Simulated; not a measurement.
# Pt2TaO3, a composed functional: a self-consistent calculation at fixed positions

Program: an electronic-structure code (development build), plane waves with its own PAW datasets. The cell is a known structure type with other elements put in, then strained and with its atoms displaced. It was generated, and needn't be a real material.

## Input

Lengths are in Å, energies in eV and positions fractional. Keys for the starting density, mixing and convergence are left out.

```yaml
crystal:
  lattice:
    - [2.645295, 4.578058, -8.0e-06]
    - [-2.642563, 4.576481, 0.00021]
    - [-0.000147, 7.8e-05, 3.554757]
  atoms:
    - { symbol: Pt, position: [0.326892, 0.326952, 0.536902] }
    - { symbol: Pt, position: [0.650948, 0.681645, 0.481842] }
    - { symbol: Ta, position: [0.99648, 0.032741, 0.960529] }
    - { symbol: O, position: [0.474179, 0.503956, 0.944291] }
    - { symbol: O, position: [0.465655, 0.027417, 0.998675] }
    - { symbol: O, position: [0.029859, 0.531152, 0.963911] }
kpoints:
  mp_grid: { grid: [3, 3, 3], shift: [0, 0, 0] }
magnetization:
  spin_polarized: false
scf:
  occupations: { method: fermi_dirac }
hamiltonian:
  pseudopotentials: { kind: paw }
  xc: { exchange: pbesol, correlation: pbesol, exx: { coeff: 0.405 } }
basis:
  ecutwfc: 420
```

## Result

The hybrid ran on the mesh above. Its free energy and density were then corrected to a 4×4×5 mesh, by adding the change that a PBEsol run showed between the two meshes.

- Free energy: -36428.9455 eV per cell, -6071.4909 eV per atom (its zero depends on the PAW datasets)
- Valence electrons: 67
- k-points at the start of the run: 14
- Spin: not polarised

Electrons near each atom are the smooth valence density's integral over a sphere (radii in Å: Pt 1.40, Ta 1.40, O 0.95). The spheres may overlap, only waves up to 11 Å⁻¹ are summed, and the values aren't ionic charges.

| Atom | Electrons |
|---|---|
| Pt 1 | 16.91 |
| Pt 2 | 16.70 |
| Ta 3 | 10.24 |
| O 4 | 5.52 |
| O 5 | 5.54 |
| O 6 | 5.53 |

Long-wave Fourier components of the smooth valence density, as its integral over the cell times exp(-iG·r), in electrons:

| h k l | d, Å | Re | Im |
|---|---|---|---|
| 1 0 0 | 4.580 | -11.0 | -3.72 |
| 0 1 0 | 4.578 | -8.95 | -1.15 |
| 1 1 0 | 4.577 | -11.2 | 0.01 |
| 0 0 1 | 3.555 | -3.38 | 5.93 |
| 1 0 -1 | 2.808 | 8.58 | -2.16 |
| 1 0 1 | 2.808 | 15.4 | -1.27 |
| 0 1 1 | 2.808 | 13.5 | -2.90 |
| 1 1 1 | 2.808 | 8.68 | 2.65 |
| 0 1 -1 | 2.808 | 7.10 | 0.11 |
| 1 1 -1 | 2.808 | 15.1 | 0.54 |
| 1 -1 0 | 2.644 | 20.4 | 2.21 |
| 2 1 0 | 2.644 | 20.9 | 3.26 |
| 1 2 0 | 2.642 | 19.3 | -3.94 |
| 2 0 0 | 2.290 | 7.14 | 0.47 |

This state isn't known to be the ground state.
